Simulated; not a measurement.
# GaSi3, PBE: a self-consistent calculation at fixed positions

Program: an electronic-structure code (development build), plane waves with its own PAW datasets. The system is an isolated atom, molecule or cluster in a periodic box.

## Input

Lengths are in Å, energies in eV and positions fractional. Keys for the starting density, mixing and convergence are left out.

```yaml
crystal:
  lattice:
    - [16.08231, 0.0, 0.0]
    - [0.0, 16.08231, 0.0]
    - [0.0, 0.0, 16.08231]
  atoms:
    - { symbol: Ga, position: [0.5, 0.5, 0.5] }
    - { symbol: Si, position: [0.614188053, 0.565952861, 0.47135183] }
    - { symbol: Si, position: [0.385766263, 0.565952861, 0.47135183] }
    - { symbol: Si, position: [0.499977158, 0.368133842, 0.47135183] }
kpoints:
  mp_grid: { grid: [1, 1, 1], shift: [0.0, 0.0, 0.0] }
magnetization:
  spin_polarized: false
scf:
  occupations: { method: fermi_dirac, width: 0.0291 }
  lower_state_search: "off"
hamiltonian:
  pseudopotentials: { kind: paw }
  xc: pbe
total_charge: 1
basis:
  ecutwfc: 420
```

## Result

- Free energy: -5675.7056 eV per cell, -1418.9264 eV per atom (its zero depends on the PAW datasets)
- Energy extrapolated to zero smearing: -5675.7056 eV per cell
- Valence electrons: 24
- k-points at the start of the run: 1
- Spin: not polarised

Electrons near each atom are the smooth valence density's integral over a sphere (radii in Å: Ga 1.40, Si 1.40). The spheres may overlap, only waves up to 11 Å⁻¹ are summed, and the values aren't ionic charges.

| Atom | Electrons |
|---|---|
| Ga 1 | 12.68 |
| Si 2 | 2.79 |
| Si 3 | 2.79 |
| Si 4 | 2.79 |

Long-wave Fourier components of the smooth valence density, as its integral over the cell times exp(-iG·r), in electrons:

| h k l | d, Å | Re | Im |
|---|---|---|---|
| 0 0 1 | 16.082 | -23.2 | -1.90 |
| 0 1 0 | 16.082 | -21.6 | 0.24 |
| 1 0 0 | 16.082 | -21.6 | 0.00 |
| 0 1 1 | 11.372 | 21.0 | 1.30 |
| 0 1 -1 | 11.372 | 20.9 | -1.75 |
| 1 0 1 | 11.372 | 20.9 | 1.53 |
| 1 0 -1 | 11.372 | 20.9 | -1.52 |
| 1 1 0 | 11.372 | 19.6 | 0.44 |
| 1 -1 0 | 11.372 | 19.6 | -0.44 |
| 1 1 1 | 9.285 | -18.9 | -1.61 |
| 1 1 -1 | 9.285 | -19.1 | 0.79 |
| 1 -1 1 | 9.285 | -19.1 | -0.79 |
| 1 -1 -1 | 9.285 | -18.9 | 1.61 |
| 0 0 2 | 8.041 | 20.9 | 3.29 |

This state isn't known to be the ground state.
